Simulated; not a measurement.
# Rh3SmB, a composed functional: a self-consistent calculation at fixed positions

Program: an electronic-structure code (development build), plane waves with its own PAW datasets. The cell is strained, with displaced atoms. It was generated, and needn't be a real material.

## Input

Lengths are in Å, energies in eV and positions fractional. Keys for the starting density, mixing and convergence are left out.

```yaml
crystal:
  lattice:
    - [4.16617, -0.000785, 0.002415]
    - [-0.000785, 4.162934, -0.004487]
    - [0.002415, -0.004487, 4.164647]
  atoms:
    - { symbol: Rh, position: [0.009698, 0.495183, 0.492954] }
    - { symbol: Rh, position: [0.501747, 0.965634, 0.502287] }
    - { symbol: Rh, position: [0.48825, 0.491807, 0.003279] }
    - { symbol: Sm, position: [0.987497, 0.995772, 0.990435] }
    - { symbol: B, position: [0.498799, 0.497157, 0.506714] }
kpoints:
  mp_grid: { grid: [4, 4, 4], shift: [0.5, 0.5, 0.5] }
magnetization:
  spin_polarized: false
scf:
  occupations: { method: fermi_dirac, width: 0.0161 }
  lower_state_search: "off"
hamiltonian:
  pseudopotentials: { kind: paw }
  xc: { exchange: b88, correlation: pbe }
basis:
  ecutwfc: 420
```

## Result

- Free energy: -27687.1487 eV per cell, -5537.4297 eV per atom (its zero depends on the PAW datasets)
- Energy extrapolated to zero smearing: -27687.1366 eV per cell
- Valence electrons: 70
- k-points at the start of the run: 32
- Spin: not polarised

Electrons near each atom are the smooth valence density's integral over a sphere (radii in Å: Rh 1.40, Sm 1.40, B 1.15). The spheres may overlap, only waves up to 11 Å⁻¹ are summed, and the values aren't ionic charges.

| Atom | Electrons |
|---|---|
| Rh 1 | 16.54 |
| Rh 2 | 16.57 |
| Rh 3 | 16.53 |
| Sm 4 | 13.87 |
| B 5 | 3.54 |

Long-wave Fourier components of the smooth valence density, as its integral over the cell times exp(-iG·r), in electrons:

| h k l | d, Å | Re | Im |
|---|---|---|---|
| 1 0 0 | 4.166 | -3.99 | -0.78 |
| 0 0 1 | 4.165 | -3.97 | 0.10 |
| 0 1 0 | 4.163 | -4.25 | 2.04 |
| 0 1 -1 | 2.947 | -0.47 | -3.56 |
| 1 0 1 | 2.947 | -0.85 | 0.48 |
| 1 -1 0 | 2.945 | -0.47 | 4.04 |
| 1 1 0 | 2.944 | -0.68 | 0.40 |
| 1 0 -1 | 2.944 | -0.68 | 0.38 |
| 0 1 1 | 2.941 | -0.62 | -0.98 |
| 1 -1 1 | 2.407 | 31.2 | -1.69 |
| 1 1 -1 | 2.405 | 31.1 | 2.73 |
| 1 1 1 | 2.403 | 31.1 | 3.76 |
| 1 -1 -1 | 2.402 | 31.1 | -2.72 |
| 2 0 0 | 2.083 | 27.0 | 0.86 |

A later search on this cell and these settings reached a state 3.1 meV per atom lower, so the state above isn't the ground state.
